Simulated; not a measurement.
# Yb2Co4, PBE: a self-consistent calculation at fixed positions

Program: an electronic-structure code (development build), plane waves with its own PAW datasets. The cell is strained, with displaced atoms. It was generated, and needn't be a real material.

## Input

Lengths are in Å, energies in eV and positions fractional. Keys for the starting density, mixing and convergence are left out.

```yaml
crystal:
  lattice:
    - [-0.005577, 3.496896, 3.543825]
    - [3.567217, 0.06742, 3.470828]
    - [3.688432, 3.545114, -0.053795]
  atoms:
    - { symbol: Yb, position: [0.002189, 0.998953, 0.974628] }
    - { symbol: Yb, position: [0.302398, 0.221703, 0.237696] }
    - { symbol: Co, position: [0.623211, 0.626172, 0.613574] }
    - { symbol: Co, position: [0.10585, 0.616279, 0.634833] }
    - { symbol: Co, position: [0.597929, 0.636653, 0.133803] }
    - { symbol: Co, position: [0.608746, 0.141004, 0.620053] }
kpoints:
  mp_grid: { grid: [5, 5, 4], shift: [0.5, 0.0, 0.5] }
magnetization:
  spin_polarized: false
scf:
  occupations: { method: fermi_dirac }
  lower_state_search: "off"
hamiltonian:
  pseudopotentials: { kind: paw }
  xc: pbe
basis:
  ecutwfc: 420
```

## Result

- Free energy: -48094.5827 eV per cell, -8015.7638 eV per atom (its zero depends on the PAW datasets)
- Energy extrapolated to zero smearing: -48094.2987 eV per cell
- Valence electrons: 116
- k-points at the start of the run: 50
- Spin: not polarised

Electrons near each atom are the smooth valence density's integral over a sphere (radii in Å: Yb 1.40, Co 1.39). The spheres may overlap, only waves up to 11 Å⁻¹ are summed, and the values aren't ionic charges.

| Atom | Electrons |
|---|---|
| Yb 1 | 22.23 |
| Yb 2 | 22.31 |
| Co 3 | 16.89 |
| Co 4 | 16.83 |
| Co 5 | 16.85 |
| Co 6 | 16.87 |

Long-wave Fourier components of the smooth valence density, as the integral over the cell of the density times exp(-iG·r), in electrons:

| h k l | d, Å | Re | Im |
|---|---|---|---|
| 0 0 1 | 4.182 | -0.81 | 3.23 |
| 1 0 0 | 4.108 | -8.90 | 0.12 |
| 1 1 1 | 4.101 | 1.24 | 0.63 |
| 0 1 0 | 3.999 | 1.43 | 0.86 |
| 0 1 1 | 3.627 | 3.86 | -1.71 |
| 1 1 0 | 3.533 | -0.82 | 2.43 |
| 1 0 1 | 3.486 | 0.96 | 7.10 |
| 1 0 -1 | 2.577 | 28.6 | -13.0 |
| 1 1 2 | 2.555 | 28.8 | 4.36 |
| 2 1 1 | 2.489 | 27.5 | -3.40 |
| 1 2 1 | 2.487 | 28.4 | 5.31 |
| 1 -1 0 | 2.473 | 26.8 | -7.36 |
| 0 1 -1 | 2.473 | 28.4 | 1.35 |
| 0 1 2 | 2.215 | 23.2 | 30.5 |

This state isn't known to be the ground state. Spin polarisation was switched off, and a magnetic state may lie much lower.
